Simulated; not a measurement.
# YCl6LiCs2, r2SCAN: a self-consistent calculation at fixed positions

Program: an electronic-structure code (development build), plane waves with its own PAW datasets. The cell matches entry 4344486 of the Crystallography Open Database, at 1.041 times its volume per atom.

## Input

Lengths are in Å, energies in eV and positions fractional. Keys for the starting density, mixing and convergence are left out.

```yaml
crystal:
  lattice:
    - [0.0, 5.31407091, 5.31407091]
    - [5.31407091, 0.0, 5.31407091]
    - [5.31407091, 5.31407091, 0.0]
  atoms:
    - { symbol: "Y", position: [0.0, 0.0, 0.0] }
    - { symbol: Cl, position: [0.74954, 0.25046, 0.25046] }
    - { symbol: Cl, position: [0.25046, 0.74954, 0.25046] }
    - { symbol: Cl, position: [0.25046, 0.74954, 0.74954] }
    - { symbol: Cl, position: [0.74954, 0.25046, 0.74954] }
    - { symbol: Cl, position: [0.25046, 0.25046, 0.74954] }
    - { symbol: Cl, position: [0.74954, 0.74954, 0.25046] }
    - { symbol: Li, position: [0.5, 0.5, 0.5] }
    - { symbol: Cs, position: [0.25, 0.25, 0.25] }
    - { symbol: Cs, position: [0.75, 0.75, 0.75] }
kpoints:
  mp_grid: { grid: [3, 3, 3], shift: [0.0, 0.0, 0.0] }
magnetization:
  spin_polarized: false
scf:
  occupations: { method: fermi_dirac }
  lower_state_search: "off"
hamiltonian:
  pseudopotentials: { kind: paw }
  xc: r2scan
basis:
  ecutwfc: 500
```

## Result

- Free energy: -21962.4302 eV per cell, -2196.2430 eV per atom (its zero depends on the PAW datasets)
- Energy extrapolated to zero smearing: -21962.4302 eV per cell
- Valence electrons: 74
- k-points at the start of the run: 4
- Spin: not polarised

Electrons near each atom are the smooth valence density's integral over a sphere (radii in Å: Y 1.40, Cl 1.28, Li 1.40, Cs 1.40). The spheres may overlap, only waves up to 11 Å⁻¹ are summed, and the values aren't ionic charges.

| Atom | Electrons |
|---|---|
| Y 1 | 8.74 |
| Cl 2 | 6.25 |
| Cl 3 | 6.25 |
| Cl 4 | 6.25 |
| Cl 5 | 6.25 |
| Cl 6 | 6.25 |
| Cl 7 | 6.25 |
| Li 8 | 2.44 |
| Cs 9 | 6.67 |
| Cs 10 | 6.67 |

Long-wave Fourier components of the smooth valence density, as its integral over the cell times exp(-iG·r), in electrons:

| h k l | d, Å | Re | Im |
|---|---|---|---|
| 0 0 1 | 6.136 | 6.11 | 0.00 |
| 0 1 0 | 6.136 | 6.11 | 0.00 |
| 1 0 0 | 6.136 | 6.11 | 0.00 |
| 1 1 1 | 6.136 | 6.11 | 0.00 |
| 0 1 1 | 5.314 | 9.71 | 0.00 |
| 1 0 1 | 5.314 | 9.71 | 0.00 |
| 1 1 0 | 5.314 | 9.71 | 0.00 |
| 0 1 -1 | 3.758 | 7.76 | 0.00 |
| 1 0 -1 | 3.758 | 7.76 | 0.00 |
| 1 1 2 | 3.758 | 7.76 | 0.00 |
| 1 2 1 | 3.758 | 7.76 | 0.00 |
| 1 -1 0 | 3.758 | 7.76 | 0.00 |
| 2 1 1 | 3.758 | 7.76 | 0.00 |
| 0 1 2 | 3.204 | 3.73 | 0.00 |

This state isn't known to be the ground state.
